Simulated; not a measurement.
# Ti2Cl2O2, a composed functional: a self-consistent calculation at fixed positions

Program: an electronic-structure code (development build), plane waves with its own PAW datasets. The cell is a known structure type with other elements put in, at an estimated volume. It was generated, and needn't be a real material.

## Input

Lengths are in Å, energies in eV and positions fractional. Keys for the starting density, mixing and convergence are left out.

```yaml
crystal:
  lattice:
    - [3.777553, 0.0, 0.0]
    - [0.0, 3.297863, 0.0]
    - [0.0, 0.0, 7.904879]
  atoms:
    - { symbol: Ti, position: [0.0, 0.5, 0.1148] }
    - { symbol: Ti, position: [0.5, 0.0, 0.8852] }
    - { symbol: Cl, position: [0.0, 0.0, 0.3279] }
    - { symbol: Cl, position: [0.5, 0.5, 0.6721] }
    - { symbol: O, position: [0.0, 0.0, 0.9542] }
    - { symbol: O, position: [0.5, 0.5, 0.0458] }
kpoints:
  mp_grid: { grid: [5, 6, 3], shift: [0.0, 0.0, 0.0] }
magnetization:
  spin_polarized: false
scf:
  occupations: { method: tetrahedron }
  lower_state_search: "off"
hamiltonian:
  pseudopotentials: { kind: paw }
  xc: { exchange: { pbe: 0.4, rpbe: 0.6 }, correlation: lyp }
basis:
  ecutwfc: 420
```

## Result

- Free energy: -8319.2971 eV per cell, -1386.5495 eV per atom (its zero depends on the PAW datasets)
- Valence electrons: 50
- k-points at the start of the run: 24
- Spin: not polarised

Electrons near each atom are the smooth valence density's integral over a sphere (radii in Å: Ti 1.40, Cl 1.28, O 0.95). The spheres may overlap, only waves up to 11 Å⁻¹ are summed, and the values aren't ionic charges.

| Atom | Electrons |
|---|---|
| Ti 1 | 11.53 |
| Ti 2 | 11.53 |
| Cl 3 | 6.32 |
| Cl 4 | 6.32 |
| O 5 | 5.83 |
| O 6 | 5.83 |

Long-wave Fourier components of the smooth valence density, as its integral over the cell times exp(-iG·r), in electrons:

| h k l | d, Å | Re | Im |
|---|---|---|---|
| 0 0 1 | 7.905 | 21.4 | 0.00 |
| 0 0 2 | 3.952 | 5.53 | 0.00 |
| 1 0 1 | 3.408 | 0.00 | -15.0 |
| 1 0 -1 | 3.408 | 0.00 | 15.0 |
| 0 1 1 | 3.044 | 0.00 | 5.85 |
| 0 1 -1 | 3.044 | 0.00 | -5.85 |
| 1 0 2 | 2.731 | 0.00 | -3.80 |
| 1 0 -2 | 2.731 | 0.00 | 3.80 |
| 0 0 3 | 2.635 | 3.79 | 0.00 |
| 0 1 2 | 2.532 | 0.00 | 21.2 |
| 0 1 -2 | 2.532 | 0.00 | -21.2 |
| 1 1 0 | 2.484 | 0.53 | 0.00 |
| 1 -1 0 | 2.484 | 0.53 | 0.00 |
| 1 1 1 | 2.370 | -3.79 | 0.00 |

This state isn't known to be the ground state.
